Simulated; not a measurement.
# Se3Er2, PBE: a self-consistent calculation at fixed positions

Program: an electronic-structure code (development build), plane waves with its own PAW datasets. The cell is a crystal's, with a point defect. It was generated, and needn't be a real material.

## Input

Lengths are in Å, energies in eV and positions fractional. Keys for the starting density, mixing and convergence are left out.

```yaml
crystal:
  lattice:
    - [4.076082, -0.031136, 0.001536]
    - [-0.031136, 4.045225, 0.056723]
    - [0.003133, 0.115729, 8.074535]
  atoms:
    - { symbol: Se, position: [0.027586, 0.993443, 0.01204] }
    - { symbol: Se, position: [0.469637, 0.519185, 0.002128] }
    - { symbol: Se, position: [0.949877, 0.496507, 0.353623] }
    - { symbol: Er, position: [0.483343, 0.980759, 0.23848], spin: 3, spin_axis: [0.00039, 0.01433, 0.9999] }
    - { symbol: Er, position: [0.961008, 0.547453, 0.732004], spin: -3, spin_axis: [0.00039, 0.01433, 0.9999] }
kpoints:
  mp_grid: { grid: [5, 5, 3], shift: [0.0, 0.0, 0.5] }
magnetization:
  noncollinear: true
  spin_orbit: false
scf:
  occupations: { method: fermi_dirac }
hamiltonian:
  pseudopotentials: { kind: paw }
  xc: pbe
basis:
  ecutwfc: 420
```

## Result

- Free energy: -40586.9526 eV per cell, -8117.3905 eV per atom (its zero depends on the PAW datasets)
- Energy extrapolated to zero smearing: -40586.7876 eV per cell
- Valence electrons: 92
- k-points at the start of the run: 38
- Spin: spinor wavefunctions
- Total spin moment of the cell: about (0.0, 0.0, -0.1) μB

Electrons near each atom are the smooth valence density's integral over a sphere (radii in Å: Se 1.40, Er 1.40). The spheres may overlap, only waves up to 11 Å⁻¹ are summed, and the values aren't ionic charges. The spin moments are the program's own, under a smooth weight round each atom that overlaps its neighbours', so an atom can show some of a neighbour's spin and they needn't add up to the total.

| Atom | Electrons | Spin moment (x, y, z), μB |
|---|---|---|
| Se 1 | 15.13 | 0.00, 0.00, -0.01 |
| Se 2 | 15.12 | 0.00, 0.00, -0.01 |
| Se 3 | 15.05 | 0.00, 0.00, 0.00 |
| Er 4 | 20.06 | 0.00, 0.04, 2.43 |
| Er 5 | 19.88 | 0.00, -0.03, -2.32 |

Long-wave Fourier components of the smooth valence density, as its integral over the cell times exp(-iG·r), in electrons:

| h k l | d, Å | Re | Im |
|---|---|---|---|
| 0 0 1 | 8.072 | 20.1 | -13.5 |
| 1 0 0 | 4.076 | 11.9 | 1.74 |
| 0 1 0 | 4.044 | -12.1 | 8.81 |
| 0 0 2 | 4.036 | -11.3 | 3.97 |
| 0 1 1 | 3.657 | 7.51 | -20.7 |
| 1 0 1 | 3.640 | -12.8 | 14.4 |
| 1 0 -1 | 3.637 | -7.29 | -28.9 |
| 0 1 -1 | 3.575 | 13.2 | 24.0 |
| 0 1 2 | 2.898 | 3.53 | -14.7 |
| 1 -1 0 | 2.893 | -16.0 | -9.24 |
| 1 0 2 | 2.869 | -5.18 | 0.97 |
| 1 0 -2 | 2.866 | 0.77 | -14.0 |
| 1 1 0 | 2.849 | -16.7 | -6.53 |
| 0 1 -2 | 2.817 | 0.56 | 6.54 |

This state isn't known to be the ground state. An open f shell has many self-consistent states, and a run often ends in a higher one.
